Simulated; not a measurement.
# AsF2, PBE: a self-consistent calculation at fixed positions

Program: an electronic-structure code (development build), plane waves with its own PAW datasets. The system is an isolated atom, molecule or cluster in a periodic box.

## Input

Lengths are in Å, energies in eV and positions fractional. Keys for the starting density, mixing and convergence are left out.

```yaml
crystal:
  lattice:
    - [12.137208, 0.0, 0.0]
    - [0.0, 10.353978, 0.0]
    - [0.0, 0.0, 10.94672]
  atoms:
    - { symbol: As, position: [0.458129536, 0.51443704, 0.431128926], spin: 1.0 }
    - { symbol: F, position: [0.405193516, 0.458602182, 0.568871074], spin: 0.0 }
    - { symbol: F, position: [0.594806484, 0.541397818, 0.480648742], spin: 0.0 }
kpoints:
  mp_grid: { grid: [1, 1, 1], shift: [0.0, 0.0, 0.0] }
magnetization:
  spin_polarized: true
scf:
  occupations: { method: gaussian, width: 0.0769 }
hamiltonian:
  pseudopotentials: { kind: paw }
  xc: pbe
basis:
  ecutwfc: 420
```

## Result

- Free energy: -6471.6091 eV per cell, -2157.2030 eV per atom (its zero depends on the PAW datasets)
- Energy extrapolated to zero smearing: -6471.6091 eV per cell
- Valence electrons: 29
- k-points at the start of the run: 1
- Spin: collinear
- Total spin moment of the cell: about 1.0 μB

Electrons near each atom are the smooth valence density's integral over a sphere (radii in Å: As 1.40, F 0.96). The spheres may overlap, only waves up to 11 Å⁻¹ are summed, and the values aren't ionic charges. The spin moments are the program's own, from other spheres that don't overlap.

| Atom | Electrons | Spin moment, μB |
|---|---|---|
| As 1 | 14.67 | 0.12 |
| F 2 | 6.72 | 0.06 |
| F 3 | 6.70 | 0.06 |

Long-wave Fourier components of the smooth valence density, as its integral over the cell times exp(-iG·r), in electrons:

| h k l | d, Å | Re | Im |
|---|---|---|---|
| 1 0 0 | 12.137 | -25.4 | -3.69 |
| 0 0 1 | 10.947 | -26.1 | -3.82 |
| 0 1 0 | 10.354 | -27.5 | 1.27 |
| 1 0 1 | 8.129 | 23.4 | 6.76 |
| 1 0 -1 | 8.129 | 22.3 | -0.97 |
| 1 1 0 | 7.877 | 22.5 | 2.33 |
| 1 -1 0 | 7.877 | 25.8 | 4.71 |
| 0 1 1 | 7.522 | 26.3 | 2.40 |
| 0 1 -1 | 7.522 | 23.4 | -4.96 |
| 1 1 1 | 6.394 | -22.0 | -5.75 |
| 1 1 -1 | 6.394 | -18.4 | 2.56 |
| 1 -1 1 | 6.394 | -22.6 | -7.25 |
| 1 -1 -1 | 6.394 | -24.0 | -0.66 |
| 2 0 0 | 6.069 | 16.2 | 6.59 |

This state isn't known to be the ground state.
